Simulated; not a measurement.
# S2Tl4, HSE06: a self-consistent calculation at fixed positions

Program: an electronic-structure code (development build), plane waves with its own PAW datasets. The cell is strained, with displaced atoms. It was generated, and needn't be a real material.

## Input

Lengths are in Å, energies in eV and positions fractional. Keys for the starting density, mixing and convergence are left out.

```yaml
crystal:
  lattice:
    - [5.879863, 0.046641, 0.077694]
    - [-2.899539, 5.032357, -0.086039]
    - [0.101493, -0.071185, 8.088813]
  atoms:
    - { symbol: S, position: [0.294685, 0.670881, 0.266871] }
    - { symbol: S, position: [0.639997, 0.296297, 0.741953] }
    - { symbol: Tl, position: [0.043687, 0.951821, 0.020717] }
    - { symbol: Tl, position: [0.001449, 0.022434, 0.48675] }
    - { symbol: Tl, position: [0.672098, 0.352858, 0.276124] }
    - { symbol: Tl, position: [0.380158, 0.663701, 0.710782] }
kpoints:
  mp_grid: { grid: [2, 2, 1], shift: [0, 0, 0] }
magnetization:
  spin_polarized: false
scf:
  occupations: { method: fermi_dirac }
hamiltonian:
  pseudopotentials: { kind: paw }
  xc: hse06
basis:
  ecutwfc: 420
```

## Result

The hybrid ran on the mesh above. Its free energy and density were then corrected to a 4×4×3 mesh, by adding the change that a PBE run showed between the two meshes.

- Free energy: -47595.3144 eV per cell, -7932.5524 eV per atom (its zero depends on the PAW datasets)
- Valence electrons: 64
- k-points at the start of the run: 4
- Spin: not polarised

Electrons near each atom are the smooth valence density's integral over a sphere (radii in Å: S 1.32, Tl 1.40). The spheres may overlap, only waves up to 11 Å⁻¹ are summed, and the values aren't ionic charges.

| Atom | Electrons |
|---|---|
| S 1 | 5.04 |
| S 2 | 5.03 |
| Tl 3 | 11.08 |
| Tl 4 | 11.09 |
| Tl 5 | 11.10 |
| Tl 6 | 11.11 |

Long-wave Fourier components of the smooth valence density, as its integral over the cell times exp(-iG·r), in electrons:

| h k l | d, Å | Re | Im |
|---|---|---|---|
| 0 0 1 | 8.086 | -5.69 | -2.61 |
| 1 0 0 | 5.118 | 3.22 | -1.75 |
| 0 1 0 | 5.055 | 4.56 | 1.77 |
| 1 -1 0 | 5.046 | 5.89 | -4.03 |
| 1 0 1 | 4.351 | 8.80 | -7.62 |
| 1 -1 1 | 4.343 | -11.1 | -6.31 |
| 0 1 -1 | 4.322 | 8.92 | 3.35 |
| 1 0 -1 | 4.299 | -4.34 | 3.79 |
| 0 1 1 | 4.251 | -4.97 | 2.80 |
| 1 -1 -1 | 4.221 | 11.2 | -7.85 |
| 0 0 2 | 4.043 | -6.75 | -1.73 |
| 1 -1 2 | 3.205 | 24.9 | -3.42 |
| 1 0 2 | 3.193 | 20.6 | -2.29 |
| 0 1 -2 | 3.186 | 18.9 | 1.78 |

This state isn't known to be the ground state.
